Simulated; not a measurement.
# SnAgF5Cl, PBE: a self-consistent calculation at fixed positions

Program: an electronic-structure code (development build), plane waves with its own PAW datasets. The cell is a crystal's, with a point defect. It was generated, and needn't be a real material.

## Input

Lengths are in Å, energies in eV and positions fractional. Keys for the starting density, mixing and convergence are left out.

```yaml
crystal:
  lattice:
    - [2.832502, 4.829969, -0.098491]
    - [-2.908909, 4.874083, -0.028056]
    - [-0.035879, -3.298319, 4.901689]
  atoms:
    - { symbol: Sn, position: [0.988277, 0.009461, 0.01091] }
    - { symbol: Ag, position: [0.501206, 0.505538, 0.50217] }
    - { symbol: F, position: [0.415282, 0.803633, 0.237992] }
    - { symbol: Cl, position: [0.0089, 0.427655, 0.250115] }
    - { symbol: F, position: [0.828829, 0.016313, 0.261664] }
    - { symbol: F, position: [0.565142, 0.20186, 0.760001] }
    - { symbol: F, position: [0.968454, 0.573283, 0.746738] }
    - { symbol: F, position: [0.191955, 0.9669, 0.750398] }
kpoints:
  mp_grid: { grid: [4, 4, 4], shift: [0.0, 0.5, 0.0] }
magnetization:
  spin_polarized: false
scf:
  occupations: { method: fermi_dirac }
  lower_state_search: "off"
hamiltonian:
  pseudopotentials: { kind: paw }
  xc: pbe
basis:
  ecutwfc: 420
```

## Result

- Free energy: -18733.7762 eV per cell, -2341.7220 eV per atom (its zero depends on the PAW datasets)
- Energy extrapolated to zero smearing: -18733.6746 eV per cell
- Valence electrons: 75
- k-points at the start of the run: 32
- Spin: not polarised

Electrons near each atom are the smooth valence density's integral over a sphere (radii in Å: Sn 1.40, Ag 1.40, F 0.96, Cl 1.28). The spheres may overlap, only waves up to 11 Å⁻¹ are summed, and the values aren't ionic charges.

| Atom | Electrons |
|---|---|
| Sn 1 | 12.39 |
| Ag 2 | 17.58 |
| F 3 | 6.62 |
| Cl 4 | 6.33 |
| F 5 | 6.64 |
| F 6 | 6.61 |
| F 7 | 6.59 |
| F 8 | 6.59 |

Long-wave Fourier components of the smooth valence density, as its integral over the cell times exp(-iG·r), in electrons:

| h k l | d, Å | Re | Im |
|---|---|---|---|
| 0 0 1 | 4.857 | -4.83 | 0.61 |
| 0 1 0 | 4.720 | 1.14 | 0.96 |
| 1 1 -1 | 4.639 | 0.47 | 2.84 |
| 1 0 0 | 4.601 | 0.18 | 0.72 |
| 1 0 -1 | 4.136 | 19.4 | 0.78 |
| 0 1 -1 | 4.093 | 19.6 | 1.38 |
| 1 1 0 | 3.989 | 22.7 | -0.78 |
| 0 1 1 | 2.951 | 24.8 | -3.69 |
| 1 1 -2 | 2.950 | 23.0 | 0.34 |
| 1 0 1 | 2.877 | 22.6 | 0.37 |
| 1 -1 0 | 2.870 | 8.14 | -1.08 |
| 1 2 -1 | 2.837 | 8.15 | -3.03 |
| 2 1 -1 | 2.798 | 3.35 | 2.51 |
| 1 0 -2 | 2.545 | -5.97 | 1.14 |

This state isn't known to be the ground state.
